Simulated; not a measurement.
# Ni4ZrSb, HSE06: a self-consistent calculation at fixed positions

Program: an electronic-structure code (development build), plane waves with its own PAW datasets. The cell is a known structure type with other elements put in, at an estimated volume. It was generated, and needn't be a real material.

## Input

Lengths are in Å, energies in eV and positions fractional. Keys for the starting density, mixing and convergence are left out.

```yaml
crystal:
  lattice:
    - [0.0, 3.640515, 3.640515]
    - [3.640515, 0.0, 3.640515]
    - [3.640515, 3.640515, 0.0]
  atoms:
    - { symbol: Ni, position: [0.625, 0.625, 0.625] }
    - { symbol: Ni, position: [0.125, 0.625, 0.625] }
    - { symbol: Ni, position: [0.625, 0.625, 0.125] }
    - { symbol: Ni, position: [0.625, 0.125, 0.625] }
    - { symbol: Zr, position: [0.0, 0.0, 0.0] }
    - { symbol: Sb, position: [0.25, 0.25, 0.25] }
kpoints:
  mp_grid: { grid: [3, 3, 3], shift: [0, 0, 0] }
magnetization:
  spin_polarized: false
scf:
  occupations: { method: fermi_dirac, width: 0.0131 }
hamiltonian:
  pseudopotentials: { kind: paw }
  xc: hse06
basis:
  ecutwfc: 420
```

## Result

The hybrid ran on the mesh above. Its free energy and density were then corrected to a 4×4×4 mesh, by adding the change that a PBE run showed between the two meshes.

- Free energy: -34026.0121 eV per cell, -5671.0020 eV per atom (its zero depends on the PAW datasets)
- Valence electrons: 99
- k-points at the start of the run: 4
- Spin: not polarised

Electrons near each atom are the smooth valence density's integral over a sphere (radii in Å: Ni 1.38, Zr 1.40, Sb 1.40). The spheres may overlap, only waves up to 11 Å⁻¹ are summed, and the values aren't ionic charges.

| Atom | Electrons |
|---|---|
| Ni 1 | 17.63 |
| Ni 2 | 17.63 |
| Ni 3 | 17.63 |
| Ni 4 | 17.63 |
| Zr 5 | 9.78 |
| Sb 6 | 13.04 |

Long-wave Fourier components of the smooth valence density, as its integral over the cell times exp(-iG·r), in electrons:

| h k l | d, Å | Re | Im |
|---|---|---|---|
| 0 1 0 | 4.204 | -14.0 | 10.9 |
| 1 0 0 | 4.204 | -14.0 | 10.9 |
| 0 0 1 | 4.204 | -14.0 | 10.9 |
| 1 1 1 | 4.204 | -14.0 | -10.9 |
| 1 1 0 | 3.640 | -3.16 | 0.00 |
| 0 1 1 | 3.640 | -3.16 | 0.00 |
| 1 0 1 | 3.640 | -3.16 | 0.00 |
| 1 -1 0 | 2.574 | 12.4 | 0.00 |
| 0 1 -1 | 2.574 | 12.4 | 0.00 |
| 1 0 -1 | 2.574 | 12.4 | 0.00 |
| 1 2 1 | 2.574 | 12.4 | 0.00 |
| 2 1 1 | 2.574 | 12.4 | 0.00 |
| 1 1 2 | 2.574 | 12.4 | 0.00 |
| 0 2 1 | 2.195 | 19.7 | 22.5 |

This state isn't known to be the ground state.
